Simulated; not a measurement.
# BaO, a composed functional: a self-consistent calculation at fixed positions

Program: an electronic-structure code (development build), plane waves with its own PAW datasets. The cell matches entry 1011362 of the Crystallography Open Database, at 1.025 times its volume per atom.

## Input

Lengths are in Å, energies in eV and positions fractional. Keys for the starting density, mixing and convergence are left out.

```yaml
crystal:
  lattice:
    - [0.0, 2.770573, 2.770573]
    - [2.770573, 0.0, 2.770573]
    - [2.770573, 2.770573, 0.0]
  atoms:
    - { symbol: Ba, position: [0.0, 0.0, 0.0] }
    - { symbol: O, position: [0.5, 0.5, 0.5] }
kpoints:
  mp_grid: { grid: [6, 6, 6], shift: [0.0, 0.0, 0.0] }
magnetization:
  spin_polarized: false
scf:
  occupations: { method: fermi_dirac, width: 0.025 }
  lower_state_search: "off"
hamiltonian:
  pseudopotentials: { kind: paw }
  xc: { exchange: { pbe: 0.28, slater: 0.72 }, correlation: pbe }
basis:
  ecutwfc: 420
```

## Result

- Free energy: -6336.6020 eV per cell, -3168.3010 eV per atom (its zero depends on the PAW datasets)
- Energy extrapolated to zero smearing: -6336.6020 eV per cell
- Valence electrons: 16
- k-points at the start of the run: 16
- Spin: not polarised

Electrons near each atom are the smooth valence density's integral over a sphere (radii in Å: Ba 1.40, O 0.95). The spheres may overlap, only waves up to 11 Å⁻¹ are summed, and the values aren't ionic charges.

| Atom | Electrons |
|---|---|
| Ba 1 | 7.40 |
| O 2 | 5.52 |

Long-wave Fourier components of the smooth valence density, as its integral over the cell times exp(-iG·r), in electrons:

| h k l | d, Å | Re | Im |
|---|---|---|---|
| 0 1 0 | 3.199 | -0.90 | 0.00 |
| 1 0 0 | 3.199 | -0.90 | 0.00 |
| 1 1 1 | 3.199 | -0.90 | 0.00 |
| 0 0 1 | 3.199 | -0.90 | 0.00 |
| 0 1 1 | 2.771 | 7.27 | 0.00 |
| 1 0 1 | 2.771 | 7.27 | 0.00 |
| 1 1 0 | 2.771 | 7.27 | 0.00 |
| 1 -1 0 | 1.959 | 3.65 | 0.00 |
| 1 2 1 | 1.959 | 3.65 | 0.00 |
| 2 1 1 | 1.959 | 3.65 | 0.00 |
| 0 1 -1 | 1.959 | 3.65 | 0.00 |
| 1 0 -1 | 1.959 | 3.65 | 0.00 |
| 1 1 2 | 1.959 | 3.65 | 0.00 |
| 0 2 1 | 1.671 | -1.99 | 0.00 |

This state isn't known to be the ground state.
